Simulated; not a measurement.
# Pd2H8Rb4, a composed functional: a self-consistent calculation at fixed positions

Program: an electronic-structure code (development build), plane waves with its own PAW datasets. The cell is strained, with displaced atoms. It was generated, and needn't be a real material.

## Input

Lengths are in Å, energies in eV and positions fractional. Keys for the starting density, mixing and convergence are left out.

```yaml
crystal:
  lattice:
    - [5.55112, -0.037499, 0.024586]
    - [-0.037499, 6.170844, -0.061155]
    - [0.035843, -0.089156, 8.338526]
  atoms:
    - { symbol: Pd, position: [0.014888, 0.027971, 0.012452] }
    - { symbol: Pd, position: [0.499439, 0.488832, 0.47808] }
    - { symbol: H, position: [0.214419, 0.225078, 0.027618] }
    - { symbol: H, position: [0.310426, 0.717842, 0.517745] }
    - { symbol: H, position: [0.777423, 0.786564, 0.97692] }
    - { symbol: H, position: [0.721976, 0.329347, 0.5052] }
    - { symbol: H, position: [0.998816, 0.974042, 0.168168] }
    - { symbol: H, position: [0.486756, 0.472277, 0.700851] }
    - { symbol: H, position: [0.487519, 0.501268, 0.306141] }
    - { symbol: H, position: [0.009472, 0.968426, 0.821055] }
    - { symbol: Rb, position: [0.964299, 0.529944, 0.257559] }
    - { symbol: Rb, position: [0.046397, 0.510745, 0.751696] }
    - { symbol: Rb, position: [0.556953, 0.001511, 0.265273] }
    - { symbol: Rb, position: [0.489829, 0.01426, 0.750906] }
kpoints:
  mp_grid: { grid: [3, 3, 2], shift: [0.5, 0.0, 0.0] }
magnetization:
  spin_polarized: false
scf:
  occupations: { method: fermi_dirac, width: 0.0144 }
  lower_state_search: "off"
hamiltonian:
  pseudopotentials: { kind: paw }
  xc: { exchange: { rpbe: 0.34, slater: 0.66 }, correlation: pbe }
basis:
  ecutwfc: 420
```

## Result

- Free energy: -26548.9890 eV per cell, -1896.3564 eV per atom (its zero depends on the PAW datasets)
- Energy extrapolated to zero smearing: -26548.9890 eV per cell
- Valence electrons: 80
- k-points at the start of the run: 10
- Spin: not polarised

Electrons near each atom are the smooth valence density's integral over a sphere (radii in Å: Pd 1.40, H 0.66, Rb 1.40). The spheres may overlap, only waves up to 11 Å⁻¹ are summed, and the values aren't ionic charges.

| Atom | Electrons |
|---|---|
| Pd 1 | 17.80 |
| Pd 2 | 17.70 |
| H 3 | 0.64 |
| H 4 | 0.60 |
| H 5 | 0.55 |
| H 6 | 0.67 |
| H 7 | 0.91 |
| H 8 | 0.59 |
| H 9 | 0.80 |
| H 10 | 0.67 |
| Rb 11 | 7.47 |
| Rb 12 | 7.47 |
| Rb 13 | 7.47 |
| Rb 14 | 7.46 |

Long-wave Fourier components of the smooth valence density, as its integral over the cell times exp(-iG·r), in electrons:

| h k l | d, Å | Re | Im |
|---|---|---|---|
| 0 0 1 | 8.337 | -0.63 | -3.45 |
| 0 1 0 | 6.170 | -0.39 | -2.60 |
| 1 0 0 | 5.551 | -0.22 | -0.17 |
| 0 1 -1 | 5.009 | 31.6 | -2.38 |
| 0 1 1 | 4.911 | 32.7 | -0.74 |
| 1 0 1 | 4.639 | 37.6 | -1.29 |
| 1 0 -1 | 4.602 | 26.6 | -1.98 |
| 0 0 2 | 4.168 | 5.54 | 3.23 |
| 1 -1 0 | 4.153 | 10.1 | -0.07 |
| 1 1 0 | 4.101 | 9.14 | 1.32 |
| 1 -1 1 | 3.747 | 3.40 | -1.60 |
| 1 1 -1 | 3.690 | -2.02 | -1.52 |
| 1 -1 -1 | 3.688 | 4.43 | 5.47 |
| 1 1 1 | 3.669 | -3.31 | -6.94 |

This state isn't known to be the ground state.
